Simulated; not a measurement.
# YRh3, r2SCAN: a self-consistent calculation at fixed positions

Program: an electronic-structure code (development build), plane waves with its own PAW datasets. The cell is a known structure type with other elements put in, at an estimated volume. It was generated, and needn't be a real material.

## Input

Lengths are in Å, energies in eV and positions fractional. Keys for the starting density, mixing and convergence are left out.

```yaml
crystal:
  lattice:
    - [4.065187, 0.0, 0.0]
    - [0.0, 4.065187, 0.0]
    - [0.0, 0.0, 4.065187]
  atoms:
    - { symbol: "Y", position: [0.0, 0.0, 0.0] }
    - { symbol: Rh, position: [0.0, 0.5, 0.5] }
    - { symbol: Rh, position: [0.5, 0.0, 0.5] }
    - { symbol: Rh, position: [0.5, 0.5, 0.0] }
kpoints:
  mp_grid: { grid: [5, 5, 5], shift: [0.5, 0.5, 0.5] }
magnetization:
  spin_polarized: false
scf:
  occupations: { method: fermi_dirac }
  lower_state_search: "off"
hamiltonian:
  pseudopotentials: { kind: paw }
  xc: r2scan
basis:
  ecutwfc: 500
```

## Result

- Free energy: -23107.6196 eV per cell, -5776.9049 eV per atom (its zero depends on the PAW datasets)
- Energy extrapolated to zero smearing: -23107.5639 eV per cell
- Valence electrons: 62
- k-points at the start of the run: 10
- Spin: not polarised

Electrons near each atom are the smooth valence density's integral over a sphere (radii in Å: Y 1.40, Rh 1.40). The spheres may overlap, only waves up to 11 Å⁻¹ are summed, and the values aren't ionic charges.

| Atom | Electrons |
|---|---|
| Y 1 | 9.12 |
| Rh 2 | 16.26 |
| Rh 3 | 16.26 |
| Rh 4 | 16.26 |

Long-wave Fourier components of the smooth valence density, as the integral over the cell of the density times exp(-iG·r), in electrons:

| h k l | d, Å | Re | Im |
|---|---|---|---|
| 0 0 1 | 4.065 | -6.04 | 0.00 |
| 0 1 0 | 4.065 | -6.04 | 0.00 |
| 1 0 0 | 4.065 | -6.04 | 0.00 |
| 0 1 1 | 2.874 | -5.34 | 0.00 |
| 0 1 -1 | 2.874 | -5.34 | 0.00 |
| 1 0 1 | 2.874 | -5.34 | 0.00 |
| 1 0 -1 | 2.874 | -5.34 | 0.00 |
| 1 1 0 | 2.874 | -5.34 | 0.00 |
| 1 -1 0 | 2.874 | -5.34 | 0.00 |
| 1 1 1 | 2.347 | 28.7 | 0.00 |
| 1 1 -1 | 2.347 | 28.7 | 0.00 |
| 1 -1 1 | 2.347 | 28.7 | 0.00 |
| 1 -1 -1 | 2.347 | 28.7 | 0.00 |
| 0 0 2 | 2.033 | 23.4 | 0.00 |

This state isn't known to be the ground state.
